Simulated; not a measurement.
# Ti4C2S2, r2SCAN: a self-consistent calculation at fixed positions

Program: an electronic-structure code (development build), plane waves with its own PAW datasets. The cell matches entry 9008971 of the Crystallography Open Database, at 0.971 times its volume per atom.

## Input

Lengths are in Å, energies in eV and positions fractional. Keys for the starting density, mixing and convergence are left out.

```yaml
crystal:
  lattice:
    - [3.17912964, 0.0, 0.0]
    - [-1.58956482, 2.7532055, 0.0]
    - [0.0, 0.0, 11.09229034]
  atoms:
    - { symbol: Ti, position: [0.33333, 0.66667, 0.099] }
    - { symbol: Ti, position: [0.66666, 0.33333, 0.599] }
    - { symbol: Ti, position: [0.33333, 0.66667, 0.401] }
    - { symbol: Ti, position: [0.66667, 0.33334, 0.901] }
    - { symbol: C, position: [0.0, 0.0, 0.0] }
    - { symbol: C, position: [0.0, 0.0, 0.5] }
    - { symbol: S, position: [0.66667, 0.33333, 0.25] }
    - { symbol: S, position: [0.33334, 0.66667, 0.75] }
kpoints:
  mp_grid: { grid: [6, 6, 2], shift: [0.0, 0.0, 0.5] }
magnetization:
  spin_polarized: false
scf:
  occupations: { method: fermi_dirac }
hamiltonian:
  pseudopotentials: { kind: paw }
  xc: r2scan
basis:
  ecutwfc: 500
```

## Result

- Free energy: -12343.9594 eV per cell, -1542.9949 eV per atom (its zero depends on the PAW datasets)
- Energy extrapolated to zero smearing: -12343.9347 eV per cell
- Valence electrons: 68
- k-points at the start of the run: 7
- Spin: not polarised

Electrons near each atom are the smooth valence density's integral over a sphere (radii in Å: Ti 1.40, C 1.06, S 1.32). The spheres may overlap, only waves up to 11 Å⁻¹ are summed, and the values aren't ionic charges.

| Atom | Electrons |
|---|---|
| Ti 1 | 11.40 |
| Ti 2 | 11.40 |
| Ti 3 | 11.40 |
| Ti 4 | 11.40 |
| C 5 | 4.01 |
| C 6 | 4.01 |
| S 7 | 5.70 |
| S 8 | 5.70 |

Long-wave Fourier components of the smooth valence density, as its integral over the cell times exp(-iG·r), in electrons:

| h k l | d, Å | Re | Im |
|---|---|---|---|
| 0 0 2 | 5.546 | 10.6 | 0.00 |
| 0 0 4 | 2.773 | -12.4 | 0.00 |
| 0 1 0 | 2.753 | -11.4 | 0.00 |
| 1 0 0 | 2.753 | -11.4 | 0.00 |
| 1 -1 0 | 2.753 | -11.4 | 0.00 |
| 0 1 1 | 2.672 | 9.63 | 0.00 |
| 0 1 -1 | 2.672 | -9.63 | 0.00 |
| 1 0 1 | 2.672 | -9.63 | 0.00 |
| 1 0 -1 | 2.672 | 9.63 | 0.00 |
| 1 -1 1 | 2.672 | 9.63 | 0.00 |
| 1 -1 -1 | 2.672 | -9.63 | 0.00 |
| 0 1 2 | 2.466 | 1.58 | 0.00 |
| 0 1 -2 | 2.466 | 1.58 | 0.00 |
| 1 0 2 | 2.466 | 1.58 | 0.00 |

This state isn't known to be the ground state.
